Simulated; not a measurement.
# N4Er2, a composed functional: a self-consistent calculation at fixed positions

Program: an electronic-structure code (development build), plane waves with its own PAW datasets. The cell is a known structure type with other elements put in, at an estimated volume. It was generated, and needn't be a real material.

## Input

Lengths are in Å, energies in eV and positions fractional. Keys for the starting density, mixing and convergence are left out.

```yaml
crystal:
  lattice:
    - [0.0, 3.370018, 3.370018]
    - [3.370018, 0.0, 3.370018]
    - [3.370018, 3.370018, 0.0]
  atoms:
    - { symbol: "N", position: [0.625, 0.625, 0.625] }
    - { symbol: "N", position: [0.125, 0.625, 0.625] }
    - { symbol: "N", position: [0.625, 0.625, 0.125] }
    - { symbol: "N", position: [0.625, 0.125, 0.625] }
    - { symbol: Er, position: [0.0, 0.0, 0.0] }
    - { symbol: Er, position: [0.25, 0.25, 0.25] }
kpoints:
  mp_grid: { grid: [3, 3, 3], shift: [0, 0, 0] }
magnetization:
  spin_polarized: false
scf:
  occupations: { method: methfessel_paxton, width: 0.0214 }
hamiltonian:
  pseudopotentials: { kind: paw }
  xc:
    exchange: pbe
    correlation: pbe
    exx: { coeff: 0.299, omega: 0.107 }
basis:
  ecutwfc: 420
```

## Result

The hybrid ran on the mesh above. Its free energy and density were then corrected to a 5×5×5 mesh, by adding the change that a PBE run showed between the two meshes.

- Free energy: -25692.2384 eV per cell, -4282.0397 eV per atom (its zero depends on the PAW datasets)
- Valence electrons: 64
- Spin: not polarised

Electrons near each atom are the smooth valence density's integral over a sphere (radii in Å: N 1.02, Er 1.40). The spheres may overlap, only waves up to 11 Å⁻¹ are summed, and the values aren't ionic charges.

| Atom | Electrons |
|---|---|
| N 1 | 4.36 |
| N 2 | 4.35 |
| N 3 | 4.35 |
| N 4 | 4.36 |
| Er 5 | 20.09 |
| Er 6 | 20.09 |

Long-wave Fourier components of the smooth valence density, as its integral over the cell times exp(-iG·r), in electrons:

| h k l | d, Å | Re | Im |
|---|---|---|---|
| 0 1 0 | 3.891 | 11.3 | -11.3 |
| 1 0 0 | 3.891 | 11.2 | -11.2 |
| 1 1 1 | 3.891 | 11.3 | 11.3 |
| 0 0 1 | 3.891 | 11.2 | -11.2 |
| 1 0 1 | 3.370 | 0.00 | 0.03 |
| 0 1 -1 | 2.383 | 24.3 | 0.00 |
| 1 0 -1 | 2.383 | 24.3 | 0.00 |
| 1 2 1 | 2.383 | 24.3 | 0.00 |
| 1 -1 0 | 2.383 | 24.3 | 0.00 |
| 2 1 1 | 2.383 | 24.3 | 0.00 |
| 1 1 2 | 2.383 | 24.3 | 0.00 |
| 0 2 1 | 2.032 | 13.5 | 13.5 |
| 1 2 0 | 2.032 | 13.5 | 13.5 |
| 1 -1 1 | 2.032 | 13.5 | -13.5 |

This state isn't known to be the ground state.
